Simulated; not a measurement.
# Lu2I2O2As4Cu2Y2, a composed functional: a self-consistent calculation at fixed positions

Program: an electronic-structure code (development build), plane waves with its own PAW datasets. The cell is a stack of two films. It was generated, and needn't be a real material.

## Input

Lengths are in Å, energies in eV and positions fractional. Keys for the starting density, mixing and convergence are left out.

```yaml
crystal:
  lattice:
    - [3.907269, -0.010741, 0.014978]
    - [-0.039951, 14.549786, 0.023226]
    - [0.024511, 0.010218, 6.333324]
  atoms:
    - { symbol: Lu, position: [0.743061, 0.367678, 0.270159] }
    - { symbol: Lu, position: [0.18481, 0.979518, 0.099705] }
    - { symbol: I, position: [0.228894, 0.756859, 0.286312] }
    - { symbol: I, position: [0.643516, 0.577035, 0.099832] }
    - { symbol: O, position: [0.194506, 0.437763, 0.197171] }
    - { symbol: O, position: [0.72206, 0.91958, 0.130046] }
    - { symbol: As, position: [0.342719, 0.322273, 0.775618] }
    - { symbol: As, position: [0.857314, 0.330002, 0.617794] }
    - { symbol: Cu, position: [0.36614, 0.825137, 0.800536] }
    - { symbol: Cu, position: [0.88811, 0.820358, 0.574086] }
    - { symbol: "Y", position: [0.940286, 0.113124, 0.792849] }
    - { symbol: "Y", position: [0.361045, 0.574678, 0.597697] }
    - { symbol: As, position: [0.974754, 0.670181, 0.818031] }
    - { symbol: As, position: [0.413329, 0.984014, 0.614301] }
kpoints:
  mp_grid: { grid: [5, 2, 3], shift: [0.0, 0.0, 0.5] }
magnetization:
  spin_polarized: false
scf:
  occupations: { method: cold, width: 0.023 }
  lower_state_search: "off"
hamiltonian:
  pseudopotentials: { kind: paw }
  xc: { exchange: r2scan, correlation: pbesol }
basis:
  ecutwfc: 500
```

## Result

- Free energy: -86211.9573 eV per cell, -6157.9970 eV per atom (its zero depends on the PAW datasets)
- Energy extrapolated to zero smearing: -86211.9573 eV per cell
- Valence electrons: 216
- k-points at the start of the run: 16
- Spin: not polarised

Electrons near each atom are the smooth valence density's integral over a sphere (radii in Å: Lu 1.40, I 1.40, O 0.95, As 1.40, Cu 1.40, Y 1.40). The spheres may overlap, only waves up to 11 Å⁻¹ are summed, and the values aren't ionic charges.

| Atom | Electrons |
|---|---|
| Lu 1 | 23.09 |
| Lu 2 | 22.99 |
| I 3 | 15.19 |
| I 4 | 15.16 |
| O 5 | 5.63 |
| O 6 | 5.67 |
| As 7 | 14.42 |
| As 8 | 14.79 |
| Cu 9 | 18.29 |
| Cu 10 | 18.42 |
| Y 11 | 8.77 |
| Y 12 | 8.81 |
| As 13 | 14.23 |
| As 14 | 14.04 |

Long-wave Fourier components of the smooth valence density, as its integral over the cell times exp(-iG·r), in electrons:

| h k l | d, Å | Re | Im |
|---|---|---|---|
| 0 1 0 | 14.550 | 2.80 | 29.8 |
| 0 2 0 | 7.275 | -4.09 | 52.1 |
| 0 0 1 | 6.333 | 2.20 | 13.9 |
| 0 1 1 | 5.814 | -1.58 | 20.2 |
| 0 1 -1 | 5.800 | 12.6 | -11.6 |
| 0 3 0 | 4.850 | 42.4 | -3.85 |
| 0 2 1 | 4.784 | 32.6 | -47.9 |
| 0 2 -1 | 4.769 | 15.5 | 7.65 |
| 1 0 0 | 3.907 | 7.78 | -9.85 |
| 0 3 1 | 3.857 | -1.98 | 3.96 |
| 0 3 -1 | 3.845 | 21.3 | 25.4 |
| 1 -1 0 | 3.779 | -17.8 | -34.8 |
| 1 1 0 | 3.768 | 27.8 | -29.3 |
| 0 4 0 | 3.637 | -14.9 | -42.0 |

This state isn't known to be the ground state.
